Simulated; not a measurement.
# Mn12C4, PBE: a self-consistent calculation at fixed positions

Program: an electronic-structure code (development build), plane waves with its own PAW datasets. The cell is disordered. It was generated, and needn't be a real material.

## Input

Lengths are in Å, energies in eV and positions fractional. Keys for the starting density, mixing and convergence are left out.

```yaml
crystal:
  lattice:
    - [5.765701, 0.819432, -0.995593]
    - [0.307378, 5.620265, -1.01226]
    - [-0.121428, 0.021491, 5.134329]
  atoms:
    - { symbol: Mn, position: [0.646129, 0.935018, 0.596313] }
    - { symbol: Mn, position: [0.240314, 0.054192, 0.312682] }
    - { symbol: Mn, position: [0.251793, 0.381274, 0.645971] }
    - { symbol: Mn, position: [0.624193, 0.30265, 0.865474] }
    - { symbol: Mn, position: [0.185312, 0.724199, 0.987092] }
    - { symbol: Mn, position: [0.693389, 0.244078, 0.395862] }
    - { symbol: Mn, position: [0.55722, 0.609122, 0.222459] }
    - { symbol: Mn, position: [0.341058, 0.727215, 0.558911] }
    - { symbol: C, position: [0.200168, 0.386815, 0.017525] }
    - { symbol: C, position: [0.969181, 0.976601, 0.432583] }
    - { symbol: C, position: [0.946223, 0.205487, 0.718319] }
    - { symbol: C, position: [0.356334, 0.352312, 0.298272] }
    - { symbol: Mn, position: [0.871198, 0.562251, 0.580239] }
    - { symbol: Mn, position: [0.275252, 0.057335, 0.86913] }
    - { symbol: Mn, position: [0.817849, 0.959757, 0.049758] }
    - { symbol: Mn, position: [0.885307, 0.548467, 0.036143] }
kpoints:
  mp_grid: { grid: [3, 3, 4], shift: [0.5, 0.0, 0.5] }
magnetization:
  spin_polarized: false
scf:
  occupations: { method: fermi_dirac }
  lower_state_search: "off"
hamiltonian:
  pseudopotentials: { kind: paw }
  xc: pbe
basis:
  ecutwfc: 420
```

## Result

- Free energy: -47776.8015 eV per cell, -2986.0501 eV per atom (its zero depends on the PAW datasets)
- Energy extrapolated to zero smearing: -47776.4481 eV per cell
- Valence electrons: 196
- k-points at the start of the run: 18
- Spin: not polarised

Electrons near each atom are the smooth valence density's integral over a sphere (radii in Å: Mn 1.40, C 1.06). The spheres may overlap, only waves up to 11 Å⁻¹ are summed, and the values aren't ionic charges.

| Atom | Electrons |
|---|---|
| Mn 1 | 15.24 |
| Mn 2 | 15.42 |
| Mn 3 | 15.80 |
| Mn 4 | 15.36 |
| Mn 5 | 15.51 |
| Mn 6 | 15.79 |
| Mn 7 | 15.35 |
| Mn 8 | 15.15 |
| C 9 | 4.28 |
| C 10 | 3.82 |
| C 11 | 3.84 |
| C 12 | 4.12 |
| Mn 13 | 15.19 |
| Mn 14 | 15.53 |
| Mn 15 | 15.20 |
| Mn 16 | 15.44 |

Long-wave Fourier components of the smooth valence density, as its integral over the cell times exp(-iG·r), in electrons:

| h k l | d, Å | Re | Im |
|---|---|---|---|
| 1 0 0 | 5.692 | -7.96 | 0.37 |
| 0 1 0 | 5.527 | -3.16 | 0.74 |
| 0 0 1 | 4.993 | -1.00 | 7.75 |
| 1 1 0 | 4.410 | 2.51 | -1.18 |
| 1 0 -1 | 4.090 | 6.98 | -3.01 |
| 0 1 -1 | 3.989 | -6.64 | 7.74 |
| 1 1 -1 | 3.771 | 18.8 | 22.4 |
| 1 -1 0 | 3.632 | -9.62 | -14.3 |
| 1 0 1 | 3.488 | 23.3 | 1.95 |
| 0 1 1 | 3.474 | 6.20 | 2.28 |
| 1 1 1 | 2.978 | -6.31 | -7.25 |
| 1 -1 -1 | 2.952 | 7.67 | -4.25 |
| 1 -1 1 | 2.922 | -0.15 | -33.2 |
| 2 0 0 | 2.846 | -47.9 | 1.52 |

This state isn't known to be the ground state.
